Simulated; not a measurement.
# Ag2Pd4, PBE with spin-orbit coupling: a self-consistent calculation at fixed positions

Program: an electronic-structure code (development build), plane waves with its own PAW datasets. The cell is a known structure type with other elements put in, then strained and with its atoms displaced. It was generated, and needn't be a real material.

## Input

Lengths are in Å, energies in eV and positions fractional. Keys for the starting density, mixing and convergence are left out.

```yaml
crystal:
  lattice:
    - [0.011212, -0.006698, 5.017458]
    - [3.095964, -3.106551, 2.519869]
    - [3.094508, 3.116308, -2.505921]
  atoms:
    - { symbol: Ag, position: [0.24782, 0.993706, 0.995121] }
    - { symbol: Ag, position: [0.738328, 0.99911, 0.974884] }
    - { symbol: Pd, position: [0.656124, 0.517481, 0.804778], spin: 1, spin_axis: [0.612, 0.61631, -0.4956] }
    - { symbol: Pd, position: [0.162784, 0.175323, 0.507957], spin: 1, spin_axis: [0.612, 0.61631, -0.4956] }
    - { symbol: Pd, position: [0.321696, 0.537891, 0.187572], spin: 1, spin_axis: [0.612, 0.61631, -0.4956] }
    - { symbol: Pd, position: [0.854891, 0.794117, 0.493445], spin: 1, spin_axis: [0.612, 0.61631, -0.4956] }
kpoints:
  mp_grid: { grid: [5, 4, 4], shift: [0.0, 0.5, 0.0] }
magnetization:
  noncollinear: true
  spin_orbit: true
scf:
  occupations: { method: fermi_dirac, width: 0.0109 }
hamiltonian:
  pseudopotentials: { kind: paw_fr }
  xc: pbe
basis:
  ecutwfc: 420
```

## Result

- Free energy: -43083.2983 eV per cell, -7180.5497 eV per atom (its zero depends on the PAW datasets)
- Energy extrapolated to zero smearing: -43083.2971 eV per cell
- Valence electrons: 110
- k-points at the start of the run: 80
- Spin: spinor wavefunctions, with every site's spin moment under 0.01 μB

Electrons near each atom are the smooth valence density's integral over a sphere (radii in Å: Ag 1.40, Pd 1.40). The spheres may overlap, only waves up to 11 Å⁻¹ are summed, and the values aren't ionic charges.

| Atom | Electrons |
|---|---|
| Ag 1 | 18.53 |
| Ag 2 | 18.55 |
| Pd 3 | 17.24 |
| Pd 4 | 17.23 |
| Pd 5 | 17.24 |
| Pd 6 | 17.21 |

Long-wave Fourier components of the smooth valence density, as its integral over the cell times exp(-iG·r), in electrons:

| h k l | d, Å | Re | Im |
|---|---|---|---|
| 0 0 1 | 4.393 | 12.2 | 3.29 |
| 0 1 0 | 4.379 | 12.9 | 6.74 |
| 1 1 -1 | 3.909 | 0.01 | 2.65 |
| 1 1 0 | 3.906 | -0.67 | -2.23 |
| 1 0 0 | 3.899 | 1.07 | -1.86 |
| 1 0 -1 | 3.889 | 1.72 | 1.59 |
| 0 1 -1 | 3.108 | 6.15 | -0.83 |
| 0 1 1 | 3.095 | 10.8 | 3.38 |
| 2 1 -1 | 2.509 | 17.7 | -1.70 |
| 1 1 -2 | 2.433 | -25.1 | 2.07 |
| 1 2 -1 | 2.432 | 29.6 | -0.36 |
| 1 0 1 | 2.432 | -30.8 | -1.43 |
| 1 1 1 | 2.431 | 28.4 | -1.36 |
| 1 2 0 | 2.429 | -29.4 | 0.65 |

This state isn't known to be the ground state.
